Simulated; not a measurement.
# CrFe, PBE with spin-orbit coupling: a self-consistent calculation at fixed positions

Program: an electronic-structure code (development build), plane waves with its own PAW datasets. The cell is a known structure type with other elements put in, at an estimated volume. It was generated, and needn't be a real material.

## Input

Lengths are in Å, energies in eV and positions fractional. Keys for the starting density, mixing and convergence are left out.

```yaml
crystal:
  lattice:
    - [2.49560445, 0.0, 0.0]
    - [0.0, 2.49560445, 0.0]
    - [0.0, 0.0, 3.52931766]
  atoms:
    - { symbol: Cr, position: [0.0, 0.0, 0.0], spin: 2.39, spin_axis: [0.0, 0.0, 1.0] }
    - { symbol: Fe, position: [0.5, 0.5, 0.5], spin: 3.18, spin_axis: [0.86603, 0.0, -0.5] }
kpoints:
  mp_grid: { grid: [7, 7, 5], shift: [0.0, 0.0, 0.5] }
magnetization:
  noncollinear: true
  spin_orbit: true
scf:
  occupations: { method: gaussian, width: 0.0652 }
hamiltonian:
  pseudopotentials: { kind: paw_fr }
  xc: pbe
basis:
  ecutwfc: 420
```

## Result

The moments were held by a constraint that the input above leaves out: spin_locking {"lock_directions": true}.

- Free energy: -7858.3113 eV per cell, -3929.1557 eV per atom (its zero depends on the PAW datasets)
- Energy extrapolated to zero smearing: -7858.3086 eV per cell
- Valence electrons: 30
- k-points at the start of the run: 72
- Spin: spinor wavefunctions
- Total spin moment of the cell: about (0.7, 0.0, -0.3) μB

Electrons near each atom are the smooth valence density's integral over a sphere (radii in Å: Cr 1.40, Fe 1.40). The spheres may overlap, only waves up to 11 Å⁻¹ are summed, and the values aren't ionic charges. The spin moments are the program's own, under a smooth weight round each atom that overlaps its neighbours', so an atom can show some of a neighbour's spin and they needn't add up to the total.

| Atom | Electrons | Spin moment (x, y, z), μB |
|---|---|---|
| Cr 1 | 14.02 | 0.01, 0.00, 0.10 |
| Fe 2 | 16.35 | 0.70, 0.00, -0.40 |

Long-wave Fourier components of the smooth valence density, as the integral over the cell of the density times exp(-iG·r), in electrons:

| h k l | d, Å | Re | Im |
|---|---|---|---|
| 0 0 1 | 3.529 | -2.09 | 0.00 |
| 0 1 0 | 2.496 | -1.99 | 0.00 |
| 1 0 0 | 2.496 | -1.99 | 0.00 |
| 0 1 1 | 2.038 | 15.2 | 0.00 |
| 0 1 -1 | 2.038 | 15.2 | 0.00 |
| 1 0 1 | 2.038 | 15.2 | 0.00 |
| 1 0 -1 | 2.038 | 15.2 | 0.00 |
| 0 0 2 | 1.765 | 12.9 | 0.00 |
| 1 1 0 | 1.765 | 12.9 | 0.00 |
| 1 -1 0 | 1.765 | 12.9 | 0.00 |
| 1 1 1 | 1.578 | -1.53 | 0.00 |
| 1 1 -1 | 1.578 | -1.53 | 0.00 |
| 1 -1 1 | 1.578 | -1.53 | 0.00 |
| 1 -1 -1 | 1.578 | -1.53 | 0.00 |
